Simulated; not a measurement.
# NdB2Co2, a composed functional: a self-consistent calculation at fixed positions

Program: an electronic-structure code (development build), plane waves with its own PAW datasets. The cell is a known structure type with other elements put in, then strained and with its atoms displaced. It was generated, and needn't be a real material.

## Input

Lengths are in Å, energies in eV and positions fractional. Keys for the starting density, mixing and convergence are left out.

```yaml
crystal:
  lattice:
    - [0.025293, 3.613249, -0.014638]
    - [3.514721, 0.025293, 0.000236]
    - [1.769692, 1.838813, -4.772799]
  atoms:
    - { symbol: Nd, position: [0.017439, 0.985572, 0.997753] }
    - { symbol: B, position: [0.314234, 0.402061, 0.262377] }
    - { symbol: B, position: [0.592346, 0.669722, 0.745799] }
    - { symbol: Co, position: [0.773513, 0.273187, 0.482518] }
    - { symbol: Co, position: [0.185108, 0.78609, 0.544] }
kpoints:
  mp_grid: { grid: [5, 6, 4], shift: [0.0, 0.0, 0.0] }
magnetization:
  spin_polarized: false
scf:
  occupations: { method: tetrahedron }
  lower_state_search: standard
hamiltonian:
  pseudopotentials: { kind: paw }
  xc: { exchange: r2scan, correlation: pbesol }
basis:
  ecutwfc: 500
```

## Result

- Free energy: -17939.4642 eV per cell, -3587.8928 eV per atom (its zero depends on the PAW datasets)
- Valence electrons: 54
- k-points at the start of the run: 62
- Spin: not polarised

Electrons near each atom are the smooth valence density's integral over a sphere (radii in Å: Nd 1.40, B 1.15, Co 1.39). The spheres may overlap, only waves up to 11 Å⁻¹ are summed, and the values aren't ionic charges.

| Atom | Electrons |
|---|---|
| Nd 1 | 11.72 |
| B 2 | 2.96 |
| B 3 | 2.93 |
| Co 4 | 17.37 |
| Co 5 | 17.34 |

Long-wave Fourier components of the smooth valence density, as its integral over the cell times exp(-iG·r), in electrons:

| h k l | d, Å | Re | Im |
|---|---|---|---|
| 0 0 1 | 4.766 | -19.5 | 2.61 |
| 1 0 1 | 3.388 | 2.90 | -1.52 |
| 1 0 0 | 3.369 | 12.8 | -0.52 |
| 0 1 0 | 3.298 | 6.25 | 1.00 |
| 0 1 1 | 3.297 | -0.89 | 3.03 |
| 1 1 1 | 2.537 | -15.6 | 3.28 |
| 1 -1 0 | 2.502 | -14.0 | -6.67 |
| 1 0 2 | 2.396 | 3.40 | 0.02 |
| 0 0 2 | 2.383 | 22.6 | -3.14 |
| 1 0 -1 | 2.376 | -3.97 | -2.22 |
| 0 1 -1 | 2.357 | 9.06 | -0.25 |
| 0 1 2 | 2.357 | 14.1 | -2.95 |
| 1 1 2 | 2.245 | 24.4 | -4.59 |
| 1 1 0 | 2.234 | 24.1 | -1.27 |

This state isn't known to be the ground state.
